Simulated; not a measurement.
# Y2P2O8, r2SCAN: a self-consistent calculation at fixed positions

Program: an electronic-structure code (development build), plane waves with its own PAW datasets. The cell is a known structure type with other elements put in, at an estimated volume. It was generated, and needn't be a real material.

## Input

Lengths are in Å, energies in eV and positions fractional. Keys for the starting density, mixing and convergence are left out.

```yaml
crystal:
  lattice:
    - [-3.38897, 3.38897, 3.08352]
    - [3.38897, -3.38897, 3.08352]
    - [3.38897, 3.38897, -3.08352]
  atoms:
    - { symbol: "Y", position: [0.0, 0.0, 0.0] }
    - { symbol: "Y", position: [0.75, 0.25, 0.5] }
    - { symbol: P, position: [0.5, 0.5, 0.0] }
    - { symbol: P, position: [0.25, 0.75, 0.5] }
    - { symbol: O, position: [0.477, 0.301, 0.176] }
    - { symbol: O, position: [0.051, 0.375, 0.324] }
    - { symbol: O, position: [0.125, 0.301, 0.824] }
    - { symbol: O, position: [0.051, 0.727, 0.676] }
    - { symbol: O, position: [0.273, 0.949, 0.324] }
    - { symbol: O, position: [0.699, 0.523, 0.824] }
    - { symbol: O, position: [0.625, 0.949, 0.676] }
    - { symbol: O, position: [0.699, 0.875, 0.176] }
kpoints:
  mp_grid: { grid: [4, 4, 4], shift: [0.0, 0.0, 0.0] }
magnetization:
  spin_polarized: false
scf:
  occupations: { method: methfessel_paxton, width: 0.0321 }
  lower_state_search: "off"
hamiltonian:
  pseudopotentials: { kind: paw }
  xc: r2scan
basis:
  ecutwfc: 500
```

## Result

- Free energy: -13798.9348 eV per cell, -1149.9112 eV per atom (its zero depends on the PAW datasets)
- Energy extrapolated to zero smearing: -13798.9348 eV per cell
- Valence electrons: 80
- k-points at the start of the run: 13
- Spin: not polarised

Electrons near each atom are the smooth valence density's integral over a sphere (radii in Å: Y 1.40, P 1.39, O 0.95). The spheres may overlap, only waves up to 11 Å⁻¹ are summed, and the values aren't ionic charges.

| Atom | Electrons |
|---|---|
| Y 1 | 9.31 |
| Y 2 | 9.31 |
| P 3 | 6.74 |
| P 4 | 6.74 |
| O 5 | 5.82 |
| O 6 | 5.82 |
| O 7 | 5.82 |
| O 8 | 5.82 |
| O 9 | 5.82 |
| O 10 | 5.82 |
| O 11 | 5.82 |
| O 12 | 5.82 |

Long-wave Fourier components of the smooth valence density, as its integral over the cell times exp(-iG·r), in electrons:

| h k l | d, Å | Re | Im |
|---|---|---|---|
| 0 1 0 | 4.561 | 5.47 | -5.47 |
| 0 1 -1 | 4.561 | 5.47 | 5.47 |
| 1 0 0 | 4.561 | 5.47 | 5.47 |
| 1 0 -1 | 4.561 | 5.47 | -5.47 |
| 1 -1 1 | 3.389 | 23.4 | 0.00 |
| 1 -1 -1 | 3.389 | 23.4 | 0.00 |
| 0 1 1 | 2.720 | -4.34 | -4.34 |
| 0 1 -2 | 2.720 | -4.34 | 4.34 |
| 1 0 1 | 2.720 | -4.34 | 4.34 |
| 1 0 -2 | 2.720 | -4.34 | -4.34 |
| 1 -2 0 | 2.720 | -4.34 | 4.34 |
| 1 -2 1 | 2.720 | -4.34 | -4.34 |
| 2 -1 0 | 2.720 | -4.34 | 4.34 |
| 2 -1 -1 | 2.720 | -4.34 | -4.34 |

This state isn't known to be the ground state.
